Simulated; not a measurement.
# AuCe2Si4Al5, a composed functional: a self-consistent calculation at fixed positions

Program: an electronic-structure code (development build), plane waves with its own PAW datasets. The cell is a crystal's, with a point defect. It was generated, and needn't be a real material.

## Input

Lengths are in Å, energies in eV and positions fractional. Keys for the starting density, mixing and convergence are left out.

```yaml
crystal:
  lattice:
    - [4.138536, -0.008025, 0.005234]
    - [-2.076218, 3.604977, 0.002297]
    - [-2.050647, 1.227032, 16.515998]
  atoms:
    - { symbol: Au, position: [0.01412, 0.990647, 0.005177] }
    - { symbol: Ce, position: [0.432554, 0.545365, 0.313218] }
    - { symbol: Ce, position: [0.555087, 0.425397, 0.697173] }
    - { symbol: Si, position: [0.131443, 0.875385, 0.419402] }
    - { symbol: Si, position: [0.858342, 0.130237, 0.59543] }
    - { symbol: Si, position: [0.729821, 0.274528, 0.198211] }
    - { symbol: Si, position: [0.253999, 0.730349, 0.802255] }
    - { symbol: Al, position: [0.629, 0.288991, 0.046494] }
    - { symbol: Al, position: [0.041296, 0.907758, 0.15167] }
    - { symbol: Al, position: [0.962623, 0.060048, 0.848515] }
    - { symbol: Al, position: [0.807658, 0.205283, 0.439054] }
    - { symbol: Al, position: [0.171812, 0.808841, 0.555783] }
kpoints:
  mp_grid: { grid: [5, 5, 1], shift: [0.5, 0.5, 0.5] }
magnetization:
  spin_polarized: false
scf:
  occupations: { method: cold, width: 0.1236 }
  lower_state_search: standard
hamiltonian:
  pseudopotentials: { kind: paw }
  xc: { exchange: r2scan, correlation: pbe }
basis:
  ecutwfc: 500
```

## Result

- Free energy: -31601.0143 eV per cell, -2633.4179 eV per atom (its zero depends on the PAW datasets)
- Energy extrapolated to zero smearing: -31601.0046 eV per cell
- Valence electrons: 74
- k-points at the start of the run: 13
- Spin: not polarised

Electrons near each atom are the smooth valence density's integral over a sphere (radii in Å: Au 1.40, Ce 1.40, Si 1.40, Al 1.40). The spheres may overlap, only waves up to 11 Å⁻¹ are summed, and the values aren't ionic charges.

| Atom | Electrons |
|---|---|
| Au 1 | 18.14 |
| Ce 2 | 9.35 |
| Ce 3 | 9.35 |
| Si 4 | 3.85 |
| Si 5 | 3.66 |
| Si 6 | 3.56 |
| Si 7 | 3.45 |
| Al 8 | 2.36 |
| Al 9 | 2.31 |
| Al 10 | 2.14 |
| Al 11 | 2.35 |
| Al 12 | 2.39 |

Long-wave Fourier components of the smooth valence density, as its integral over the cell times exp(-iG·r), in electrons:

| h k l | d, Å | Re | Im |
|---|---|---|---|
| 0 0 1 | 16.517 | 7.07 | -0.93 |
| 0 0 2 | 8.258 | 3.95 | -1.57 |
| 0 0 3 | 5.506 | 23.5 | -4.64 |
| 0 0 4 | 4.129 | 13.4 | -2.62 |
| 0 1 0 | 3.591 | 6.43 | -0.99 |
| 1 -1 -1 | 3.585 | 6.74 | -2.10 |
| 1 0 0 | 3.574 | 6.40 | -0.97 |
| 0 1 1 | 3.565 | 17.1 | 0.37 |
| 1 -1 0 | 3.558 | 17.5 | -3.74 |
| 1 0 -1 | 3.544 | 16.6 | -0.08 |
| 0 1 -1 | 3.455 | 13.0 | 0.24 |
| 1 -1 -2 | 3.451 | 12.6 | -2.22 |
| 1 0 1 | 3.445 | 12.8 | -0.74 |
| 0 1 2 | 3.387 | 16.3 | -0.31 |

This state isn't known to be the ground state.
